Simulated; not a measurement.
# GdPd, PBE: a self-consistent calculation at fixed positions

Program: an electronic-structure code (development build), plane waves with its own PAW datasets. The cell is a known structure type with other elements put in, at an estimated volume. It was generated, and needn't be a real material.

## Input

Lengths are in Å, energies in eV and positions fractional. Keys for the starting density, mixing and convergence are left out.

```yaml
crystal:
  lattice:
    - [3.451028, 0.0, 0.0]
    - [0.0, 3.451028, 0.0]
    - [0.0, 0.0, 3.451028]
  atoms:
    - { symbol: Gd, position: [0.0, 0.0, 0.0] }
    - { symbol: Pd, position: [0.5, 0.5, 0.5] }
kpoints:
  mp_grid: { grid: [5, 5, 5], shift: [0.5, 0.5, 0.5] }
magnetization:
  spin_polarized: false
scf:
  occupations: { method: gaussian, width: 0.0168 }
  lower_state_search: "off"
hamiltonian:
  pseudopotentials: { kind: paw }
  xc: pbe
basis:
  ecutwfc: 420
```

## Result

- Free energy: -16299.0918 eV per cell, -8149.5459 eV per atom (its zero depends on the PAW datasets)
- Energy extrapolated to zero smearing: -16299.0893 eV per cell
- Valence electrons: 36
- k-points at the start of the run: 10
- Spin: not polarised

Electrons near each atom are the smooth valence density's integral over a sphere (radii in Å: Gd 1.40, Pd 1.40). The spheres may overlap, only waves up to 11 Å⁻¹ are summed, and the values aren't ionic charges.

| Atom | Electrons |
|---|---|
| Gd 1 | 15.96 |
| Pd 2 | 17.34 |

Long-wave Fourier components of the smooth valence density, as the integral over the cell of the density times exp(-iG·r), in electrons:

| h k l | d, Å | Re | Im |
|---|---|---|---|
| 0 0 1 | 3.451 | -1.17 | 0.00 |
| 0 1 0 | 3.451 | -1.17 | 0.00 |
| 1 0 0 | 3.451 | -1.17 | 0.00 |
| 0 1 1 | 2.440 | 18.1 | 0.00 |
| 0 1 -1 | 2.440 | 18.1 | 0.00 |
| 1 0 1 | 2.440 | 18.1 | 0.00 |
| 1 0 -1 | 2.440 | 18.1 | 0.00 |
| 1 1 0 | 2.440 | 18.1 | 0.00 |
| 1 -1 0 | 2.440 | 18.1 | 0.00 |
| 1 1 1 | 1.992 | -0.69 | 0.00 |
| 1 1 -1 | 1.992 | -0.69 | 0.00 |
| 1 -1 1 | 1.992 | -0.69 | 0.00 |
| 1 -1 -1 | 1.992 | -0.69 | 0.00 |
| 0 0 2 | 1.726 | 10.8 | 0.00 |

A later search on this cell and these settings reached a state 29 meV per atom lower, so the state above isn't the ground state. Spin polarisation was switched off, and a magnetic state may lie much lower.
